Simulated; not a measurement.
# Ni2F8W2, PBE: a self-consistent calculation at fixed positions

Program: an electronic-structure code (development build), plane waves with its own PAW datasets. The cell is a known structure type with other elements put in, then strained and with its atoms displaced. It was generated, and needn't be a real material.

## Input

Lengths are in Å, energies in eV and positions fractional. Keys for the starting density, mixing and convergence are left out.

```yaml
crystal:
  lattice:
    - [4.853153, 0.062231, -0.091995]
    - [0.076592, 5.894749, 0.042801]
    - [-0.100859, 0.037067, 5.282819]
  atoms:
    - { symbol: Ni, position: [0.510561, 0.646187, 0.257792] }
    - { symbol: Ni, position: [0.514071, 0.338925, 0.747242] }
    - { symbol: F, position: [0.234819, 0.110567, 0.925406] }
    - { symbol: F, position: [0.807155, 0.13906, 0.628556] }
    - { symbol: F, position: [0.732172, 0.875889, 0.070188] }
    - { symbol: F, position: [0.217396, 0.878615, 0.407671] }
    - { symbol: F, position: [0.260922, 0.37064, 0.407615] }
    - { symbol: F, position: [0.741624, 0.364524, 0.084334] }
    - { symbol: F, position: [0.706556, 0.603003, 0.614709] }
    - { symbol: F, position: [0.226469, 0.63755, 0.896799] }
    - { symbol: W, position: [0.990941, 0.206855, 0.231008] }
    - { symbol: W, position: [0.988515, 0.819092, 0.743508] }
kpoints:
  mp_grid: { grid: [4, 3, 4], shift: [0.0, 0.5, 0.0] }
magnetization:
  spin_polarized: false
scf:
  occupations: { method: fermi_dirac }
  lower_state_search: "off"
hamiltonian:
  pseudopotentials: { kind: paw }
  xc: pbe
basis:
  ecutwfc: 420
```

## Result

- Free energy: -38904.2663 eV per cell, -3242.0222 eV per atom (its zero depends on the PAW datasets)
- Energy extrapolated to zero smearing: -38904.0309 eV per cell
- Valence electrons: 120
- k-points at the start of the run: 26
- Spin: not polarised

Electrons near each atom are the smooth valence density's integral over a sphere (radii in Å: Ni 1.38, F 0.96, W 1.40). The spheres may overlap, only waves up to 11 Å⁻¹ are summed, and the values aren't ionic charges.

| Atom | Electrons |
|---|---|
| Ni 1 | 17.41 |
| Ni 2 | 17.65 |
| F 3 | 6.70 |
| F 4 | 6.73 |
| F 5 | 6.69 |
| F 6 | 6.70 |
| F 7 | 6.78 |
| F 8 | 6.96 |
| F 9 | 6.76 |
| F 10 | 6.86 |
| W 11 | 13.31 |
| W 12 | 12.99 |

Long-wave Fourier components of the smooth valence density, as its integral over the cell times exp(-iG·r), in electrons:

| h k l | d, Å | Re | Im |
|---|---|---|---|
| 0 1 0 | 5.893 | -10.5 | -2.29 |
| 0 0 1 | 5.279 | 1.93 | 2.67 |
| 1 0 0 | 4.849 | -8.94 | 3.35 |
| 0 1 1 | 3.962 | 10.0 | 0.97 |
| 0 1 -1 | 3.903 | -4.05 | -2.96 |
| 1 1 0 | 3.793 | 28.1 | -3.50 |
| 1 -1 0 | 3.697 | 24.5 | -1.28 |
| 1 0 -1 | 3.642 | 4.01 | 0.82 |
| 1 0 1 | 3.505 | -1.87 | 3.22 |
| 1 1 -1 | 3.111 | 31.6 | -2.92 |
| 1 -1 -1 | 3.085 | -38.1 | 1.66 |
| 1 1 1 | 3.051 | -37.5 | 3.86 |
| 1 -1 1 | 2.975 | 30.5 | -0.56 |
| 0 2 0 | 2.946 | -20.2 | 1.32 |

This state isn't known to be the ground state.
